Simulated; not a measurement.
# V2Ca2N2, PBE0: a self-consistent calculation at fixed positions

Program: an electronic-structure code (development build), plane waves with its own PAW datasets. The cell is a known structure type with other elements put in, at an estimated volume. It was generated, and needn't be a real material.

## Input

Lengths are in Å, energies in eV and positions fractional. Keys for the starting density, mixing and convergence are left out.

```yaml
crystal:
  lattice:
    - [3.508523, 0.0, 0.0]
    - [0.0, 3.508523, 0.0]
    - [0.0, 0.0, 7.427847]
  atoms:
    - { symbol: V, position: [0.0, 0.5, 0.0839], spin: 2.0 }
    - { symbol: V, position: [0.5, 0.0, 0.9161], spin: -2.0 }
    - { symbol: Ca, position: [0.0, 0.5, 0.6503] }
    - { symbol: Ca, position: [0.5, 0.0, 0.3497] }
    - { symbol: "N", position: [0.0, 0.5, 0.33] }
    - { symbol: "N", position: [0.5, 0.0, 0.67] }
kpoints:
  mp_grid: { grid: [5, 5, 3], shift: [0, 0, 0] }
magnetization:
  spin_polarized: true
scf:
  occupations: { method: fermi_dirac }
hamiltonian:
  pseudopotentials: { kind: paw }
  xc: pbe0
total_charge: 1
basis:
  ecutwfc: 420
```

## Result

- Free energy: -10240.8858 eV per cell, -1706.8143 eV per atom (its zero depends on the PAW datasets)
- Energy extrapolated to zero smearing: -10240.8802 eV per cell
- Valence electrons: 55
- k-points at the start of the run: 12
- Spin: collinear
- Total spin moment of the cell: about 0.0 μB

Electrons near each atom are the smooth valence density's integral over a sphere (radii in Å: V 1.40, Ca 1.40, N 1.02). The spheres may overlap, only waves up to 11 Å⁻¹ are summed, and the values aren't ionic charges. The spin moments are the program's own, from other spheres that don't overlap.

| Atom | Electrons | Spin moment, μB |
|---|---|---|
| V 1 | 12.26 | 0.83 |
| V 2 | 12.26 | -0.85 |
| Ca 3 | 8.56 | 0.00 |
| Ca 4 | 8.56 | 0.00 |
| N 5 | 4.85 | -0.17 |
| N 6 | 4.85 | 0.17 |

Long-wave Fourier components of the smooth valence density, as its integral over the cell times exp(-iG·r), in electrons:

| h k l | d, Å | Re | Im |
|---|---|---|---|
| 0 0 1 | 7.428 | 5.62 | 0.00 |
| 0 0 2 | 3.714 | 0.83 | 0.00 |
| 0 1 1 | 3.172 | 0.00 | 5.46 |
| 0 1 -1 | 3.172 | 0.00 | -5.46 |
| 1 0 1 | 3.172 | 0.00 | -5.46 |
| 1 0 -1 | 3.172 | 0.00 | 5.46 |
| 0 1 2 | 2.550 | 0.00 | 16.9 |
| 0 1 -2 | 2.550 | 0.00 | -16.9 |
| 1 0 2 | 2.550 | 0.00 | -16.9 |
| 1 0 -2 | 2.550 | 0.00 | 16.9 |
| 1 1 0 | 2.481 | -29.1 | 0.00 |
| 1 -1 0 | 2.481 | -29.1 | 0.00 |
| 0 0 3 | 2.476 | 14.7 | -0.01 |
| 1 1 1 | 2.353 | -3.57 | 0.00 |

This state isn't known to be the ground state. A hybrid can settle in a wrong state on a partly filled d or f shell, so these values are doubtful.
